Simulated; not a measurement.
# Tm2Se6Fe2, a composed functional: a self-consistent calculation at fixed positions

Program: an electronic-structure code (development build), plane waves with its own PAW datasets. The cell is a known structure type with other elements put in, at an estimated volume. It was generated, and needn't be a real material.

## Input

Lengths are in Å, energies in eV and positions fractional. Keys for the starting density, mixing and convergence are left out.

```yaml
crystal:
  lattice:
    - [7.103014, 0.0, 0.0]
    - [0.0, 3.476228, 0.0]
    - [-3.13667, 0.0, 9.027588]
  atoms:
    - { symbol: Tm, position: [0.3339, 0.3443, 0.30055] }
    - { symbol: Tm, position: [0.6661, 0.8443, 0.69945] }
    - { symbol: Se, position: [0.9392, 0.362, 0.1864] }
    - { symbol: Se, position: [0.0608, 0.862, 0.8136] }
    - { symbol: Se, position: [0.4835, 0.863, 0.1588] }
    - { symbol: Se, position: [0.5165, 0.363, 0.8412] }
    - { symbol: Se, position: [0.7177, 0.367, 0.497] }
    - { symbol: Se, position: [0.2823, 0.867, 0.503] }
    - { symbol: Fe, position: [0.1151, 0.863, 0.0891] }
    - { symbol: Fe, position: [0.8849, 0.363, 0.9109] }
kpoints:
  mp_grid: { grid: [3, 5, 2], shift: [0.0, 0.0, 0.5] }
magnetization:
  spin_polarized: false
scf:
  occupations: { method: fermi_dirac }
  lower_state_search: "off"
hamiltonian:
  pseudopotentials: { kind: paw }
  xc: { exchange: slater, correlation: pbe }
basis:
  ecutwfc: 420
```

## Result

- Free energy: -66063.4110 eV per cell, -6606.3411 eV per atom (its zero depends on the PAW datasets)
- Energy extrapolated to zero smearing: -66062.9942 eV per cell
- Valence electrons: 174
- k-points at the start of the run: 9
- Spin: not polarised

Electrons near each atom are the smooth valence density's integral over a sphere (radii in Å: Tm 1.40, Se 1.40, Fe 1.40). The spheres may overlap, only waves up to 11 Å⁻¹ are summed, and the values aren't ionic charges.

| Atom | Electrons |
|---|---|
| Tm 1 | 21.27 |
| Tm 2 | 21.27 |
| Se 3 | 14.95 |
| Se 4 | 14.95 |
| Se 5 | 14.97 |
| Se 6 | 14.97 |
| Se 7 | 14.90 |
| Se 8 | 14.90 |
| Fe 9 | 15.75 |
| Fe 10 | 15.75 |

Long-wave Fourier components of the smooth valence density, as its integral over the cell times exp(-iG·r), in electrons:

| h k l | d, Å | Re | Im |
|---|---|---|---|
| 0 0 1 | 9.028 | 10.2 | 0.00 |
| 1 0 0 | 6.710 | -6.83 | 0.00 |
| 1 0 -1 | 6.503 | 62.4 | 0.00 |
| 1 0 1 | 4.697 | -9.89 | 0.00 |
| 0 0 2 | 4.514 | -21.4 | 0.00 |
| 1 0 -2 | 4.489 | 5.89 | 0.00 |
| 2 0 -1 | 3.548 | 14.8 | 0.00 |
| 2 0 0 | 3.355 | 4.52 | 0.00 |
| 1 0 2 | 3.280 | 17.0 | 0.00 |
| 2 0 -2 | 3.252 | -4.80 | 0.00 |
| 0 1 1 | 3.244 | -18.0 | 10.5 |
| 0 1 -1 | 3.244 | 18.0 | -10.5 |
| 1 0 -3 | 3.160 | -6.79 | 0.00 |
| 1 1 0 | 3.087 | 12.7 | -15.9 |

This state isn't known to be the ground state.
